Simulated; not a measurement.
# CdZn, a composed functional: a self-consistent calculation at fixed positions

Program: an electronic-structure code (development build), plane waves with its own PAW datasets. The cell is a known structure type with other elements put in, then strained and with its atoms displaced. It was generated, and needn't be a real material.

## Input

Lengths are in Å, energies in eV and positions fractional. Keys for the starting density, mixing and convergence are left out.

```yaml
crystal:
  lattice:
    - [3.202074, -0.00668, -0.003043]
    - [-0.00668, 3.233501, -0.003213]
    - [-0.003043, -0.003213, 3.215616]
  atoms:
    - { symbol: Cd, position: [0.206623, 0.001329, 0.986744] }
    - { symbol: Zn, position: [0.45066, 0.442962, 0.436747] }
kpoints:
  mp_grid: { grid: [4, 4, 4], shift: [0, 0, 0] }
magnetization:
  spin_polarized: false
scf:
  occupations: { method: fermi_dirac, width: 0.023 }
hamiltonian:
  pseudopotentials: { kind: paw }
  xc:
    exchange: pbe
    correlation: pbe
    exx: [{ coeff: 0.236, omega: 0.604 }, { coeff: 0.1 }]
basis:
  ecutwfc: 420
```

## Result

The hybrid ran on the mesh above. Its free energy and density were then corrected to a 6×6×6 mesh, by adding the change that a PBE run showed between the two meshes.

- Free energy: -11574.5994 eV per cell, -5787.2997 eV per atom (its zero depends on the PAW datasets)
- Valence electrons: 32
- k-points at the start of the run: 36
- Spin: not polarised

Electrons near each atom are the smooth valence density's integral over a sphere (radii in Å: Cd 1.40, Zn 1.40). The spheres may overlap, only waves up to 11 Å⁻¹ are summed, and the values aren't ionic charges.

| Atom | Electrons |
|---|---|
| Cd 1 | 19.17 |
| Zn 2 | 11.73 |

Long-wave Fourier components of the smooth valence density, as its integral over the cell times exp(-iG·r), in electrons:

| h k l | d, Å | Re | Im |
|---|---|---|---|
| 0 1 0 | 3.233 | 5.88 | -3.23 |
| 0 0 1 | 3.216 | 5.94 | -2.25 |
| 1 0 0 | 3.202 | -4.58 | -16.2 |
| 0 1 -1 | 2.282 | 17.6 | -1.25 |
| 1 -1 0 | 2.280 | 10.0 | -10.6 |
| 0 1 1 | 2.278 | 15.7 | 5.62 |
| 1 0 -1 | 2.271 | 9.00 | -11.0 |
| 1 1 0 | 2.271 | 8.25 | -5.86 |
| 1 0 1 | 2.267 | 8.98 | -5.35 |
| 1 -1 1 | 1.860 | -2.66 | -9.90 |
| 1 -1 -1 | 1.860 | -3.78 | -5.63 |
| 1 1 -1 | 1.857 | -4.28 | -9.85 |
| 1 1 1 | 1.852 | -0.04 | -13.1 |
| 0 2 0 | 1.617 | 10.7 | 3.35 |

This state isn't known to be the ground state.
